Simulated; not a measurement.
# Cs2KF6V, r2SCAN: a self-consistent calculation at fixed positions

Program: an electronic-structure code (development build), plane waves with its own PAW datasets. The cell is a known structure type with other elements put in, at an estimated volume. It was generated, and needn't be a real material.

## Input

Lengths are in Å, energies in eV and positions fractional. Keys for the starting density, mixing and convergence are left out.

```yaml
crystal:
  lattice:
    - [0.0, 4.528119, 4.528119]
    - [4.528119, 0.0, 4.528119]
    - [4.528119, 4.528119, 0.0]
  atoms:
    - { symbol: Cs, position: [0.25, 0.25, 0.25] }
    - { symbol: Cs, position: [0.75, 0.75, 0.75] }
    - { symbol: K, position: [0.5, 0.5, 0.5] }
    - { symbol: F, position: [0.78, 0.22, 0.22] }
    - { symbol: F, position: [0.22, 0.78, 0.22] }
    - { symbol: F, position: [0.22, 0.78, 0.78] }
    - { symbol: F, position: [0.78, 0.22, 0.78] }
    - { symbol: F, position: [0.22, 0.22, 0.78] }
    - { symbol: F, position: [0.78, 0.78, 0.22] }
    - { symbol: V, position: [0.0, 0.0, 0.0] }
kpoints:
  mp_grid: { grid: [4, 4, 4], shift: [0.0, 0.0, 0.0] }
magnetization:
  spin_polarized: false
scf:
  occupations: { method: fermi_dirac }
  lower_state_search: "off"
hamiltonian:
  pseudopotentials: { kind: paw }
  xc: r2scan
basis:
  ecutwfc: 500
```

## Result

- Free energy: -20703.1987 eV per cell, -2070.3199 eV per atom (its zero depends on the PAW datasets)
- Energy extrapolated to zero smearing: -20703.0091 eV per cell
- Valence electrons: 82
- k-points at the start of the run: 8
- Spin: not polarised

Electrons near each atom are the smooth valence density's integral over a sphere (radii in Å: Cs 1.40, K 1.40, F 0.96, V 1.40). The spheres may overlap, only waves up to 11 Å⁻¹ are summed, and the values aren't ionic charges.

| Atom | Electrons |
|---|---|
| Cs 1 | 6.69 |
| Cs 2 | 6.69 |
| K 3 | 7.91 |
| F 4 | 6.73 |
| F 5 | 6.73 |
| F 6 | 6.73 |
| F 7 | 6.73 |
| F 8 | 6.73 |
| F 9 | 6.73 |
| V 10 | 12.53 |

Long-wave Fourier components of the smooth valence density, as its integral over the cell times exp(-iG·r), in electrons:

| h k l | d, Å | Re | Im |
|---|---|---|---|
| 0 0 1 | 5.229 | 11.0 | 0.00 |
| 0 1 0 | 5.229 | 11.0 | 0.00 |
| 1 0 0 | 5.229 | 11.0 | 0.00 |
| 1 1 1 | 5.229 | 11.0 | 0.00 |
| 0 1 1 | 4.528 | 19.9 | 0.00 |
| 1 0 1 | 4.528 | 19.9 | 0.00 |
| 1 1 0 | 4.528 | 19.9 | 0.00 |
| 0 1 -1 | 3.202 | 10.8 | 0.00 |
| 1 0 -1 | 3.202 | 10.8 | 0.00 |
| 1 1 2 | 3.202 | 10.8 | 0.00 |
| 1 -1 0 | 3.202 | 10.8 | 0.00 |
| 1 2 1 | 3.202 | 10.8 | 0.00 |
| 2 1 1 | 3.202 | 10.8 | 0.00 |
| 0 1 2 | 2.731 | 1.32 | 0.00 |

This state isn't known to be the ground state.
